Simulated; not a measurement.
# CdTa3, HSE06: a self-consistent calculation at fixed positions

Program: an electronic-structure code (development build), plane waves with its own PAW datasets. The cell is a known structure type with other elements put in, at an estimated volume. It was generated, and needn't be a real material.

## Input

Lengths are in Å, energies in eV and positions fractional. Keys for the starting density, mixing and convergence are left out.

```yaml
crystal:
  lattice:
    - [5.148111, 0.0, 0.0]
    - [0.0, 5.148111, 0.0]
    - [0.0, 0.0, 5.148111]
  atoms:
    - { symbol: Cd, position: [0.0, 0.0, 0.0] }
    - { symbol: Ta, position: [0.5, 0.0, 0.5] }
    - { symbol: Ta, position: [0.0, 0.5, 0.5] }
    - { symbol: Ta, position: [0.5, 0.5, 0.0] }
kpoints:
  mp_grid: { grid: [2, 2, 2], shift: [0, 0, 0] }
magnetization:
  spin_polarized: false
scf:
  occupations: { method: gaussian, width: 0.0344 }
hamiltonian:
  pseudopotentials: { kind: paw }
  xc: hse06
basis:
  ecutwfc: 420
```

## Result

The hybrid ran on the mesh above. Its free energy and density were then corrected to a 4×4×4 mesh, by adding the change that a PBE run showed between the two meshes.

- Free energy: -38045.2824 eV per cell, -9511.3206 eV per atom (its zero depends on the PAW datasets)
- Valence electrons: 59
- k-points at the start of the run: 4
- Spin: not polarised

Electrons near each atom are the smooth valence density's integral over a sphere (radii in Å: Cd 1.40, Ta 1.40). The spheres may overlap, only waves up to 11 Å⁻¹ are summed, and the values aren't ionic charges.

| Atom | Electrons |
|---|---|
| Cd 1 | 18.49 |
| Ta 2 | 10.44 |
| Ta 3 | 10.44 |
| Ta 4 | 10.44 |

Long-wave Fourier components of the smooth valence density, as its integral over the cell times exp(-iG·r), in electrons:

| h k l | d, Å | Re | Im |
|---|---|---|---|
| 0 0 1 | 5.148 | 7.24 | 0.00 |
| 0 1 0 | 5.148 | 7.24 | 0.00 |
| 1 0 0 | 5.148 | 7.24 | 0.00 |
| 0 1 1 | 3.640 | 7.39 | 0.00 |
| 0 1 -1 | 3.640 | 7.39 | 0.00 |
| 1 0 1 | 3.640 | 7.39 | 0.00 |
| 1 0 -1 | 3.640 | 7.39 | 0.00 |
| 1 1 0 | 3.640 | 7.39 | 0.00 |
| 1 -1 0 | 3.640 | 7.39 | 0.00 |
| 1 1 1 | 2.972 | 32.0 | 0.00 |
| 1 1 -1 | 2.972 | 32.0 | 0.00 |
| 1 -1 1 | 2.972 | 32.0 | 0.00 |
| 1 -1 -1 | 2.972 | 32.0 | 0.00 |
| 0 0 2 | 2.574 | 27.5 | 0.00 |

This state isn't known to be the ground state.
